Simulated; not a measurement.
# ScRh3, PBE: a self-consistent calculation at fixed positions

Program: an electronic-structure code (development build), plane waves with its own PAW datasets. The cell is strained, with displaced atoms. It was generated, and needn't be a real material.

## Input

Lengths are in Å, energies in eV and positions fractional. Keys for the starting density, mixing and convergence are left out.

```yaml
crystal:
  lattice:
    - [3.908, -0.024751, -0.020252]
    - [-0.024751, 3.879515, 0.012656]
    - [-0.020252, 0.012656, 3.863556]
  atoms:
    - { symbol: Sc, position: [0.097487, 0.000163, 0.937316] }
    - { symbol: Rh, position: [0.004479, 0.585797, 0.473804], spin: 1, spin_axis: [-0.42729, -0.71815, 0.54926] }
    - { symbol: Rh, position: [0.566719, 0.953484, 0.462248], spin: 1, spin_axis: [0.7288, -0.65101, -0.21221] }
    - { symbol: Rh, position: [0.558688, 0.61008, 0.024705], spin: 1, spin_axis: [0.38453, 0.66537, 0.63986] }
kpoints:
  mp_grid: { grid: [5, 5, 5], shift: [0.5, 0.5, 0.5] }
magnetization:
  noncollinear: true
  spin_orbit: false
scf:
  occupations: { method: methfessel_paxton, width: 0.0162 }
hamiltonian:
  pseudopotentials: { kind: paw }
  xc: pbe
basis:
  ecutwfc: 420
```

## Result

- Free energy: -21343.3345 eV per cell, -5335.8336 eV per atom (its zero depends on the PAW datasets)
- Energy extrapolated to zero smearing: -21343.3345 eV per cell
- Valence electrons: 62
- k-points at the start of the run: 125
- Spin: spinor wavefunctions, with every site's spin moment under 0.01 μB

Electrons near each atom are the smooth valence density's integral over a sphere (radii in Å: Sc 1.40, Rh 1.40). The spheres may overlap, only waves up to 11 Å⁻¹ are summed, and the values aren't ionic charges.

| Atom | Electrons |
|---|---|
| Sc 1 | 10.20 |
| Rh 2 | 16.75 |
| Rh 3 | 16.99 |
| Rh 4 | 16.89 |

Long-wave Fourier components of the smooth valence density, as the integral over the cell of the density times exp(-iG·r), in electrons:

| h k l | d, Å | Re | Im |
|---|---|---|---|
| 1 0 0 | 3.908 | -4.48 | 4.98 |
| 0 1 0 | 3.879 | -0.85 | 18.4 |
| 0 0 1 | 3.863 | -5.25 | -4.06 |
| 1 -1 0 | 2.771 | -1.97 | 1.35 |
| 1 0 -1 | 2.762 | -8.47 | -7.07 |
| 0 1 1 | 2.746 | -0.46 | 1.10 |
| 1 1 0 | 2.736 | -8.46 | -5.42 |
| 1 0 1 | 2.733 | -2.92 | 0.55 |
| 0 1 -1 | 2.729 | -5.34 | -4.11 |
| 1 -1 -1 | 2.264 | 21.6 | -4.09 |
| 1 -1 1 | 2.239 | 25.3 | 1.64 |
| 1 1 -1 | 2.236 | 20.4 | -18.1 |
| 1 1 1 | 2.230 | 22.1 | -10.5 |
| 2 0 0 | 1.954 | 16.8 | -13.1 |

This state isn't known to be the ground state.
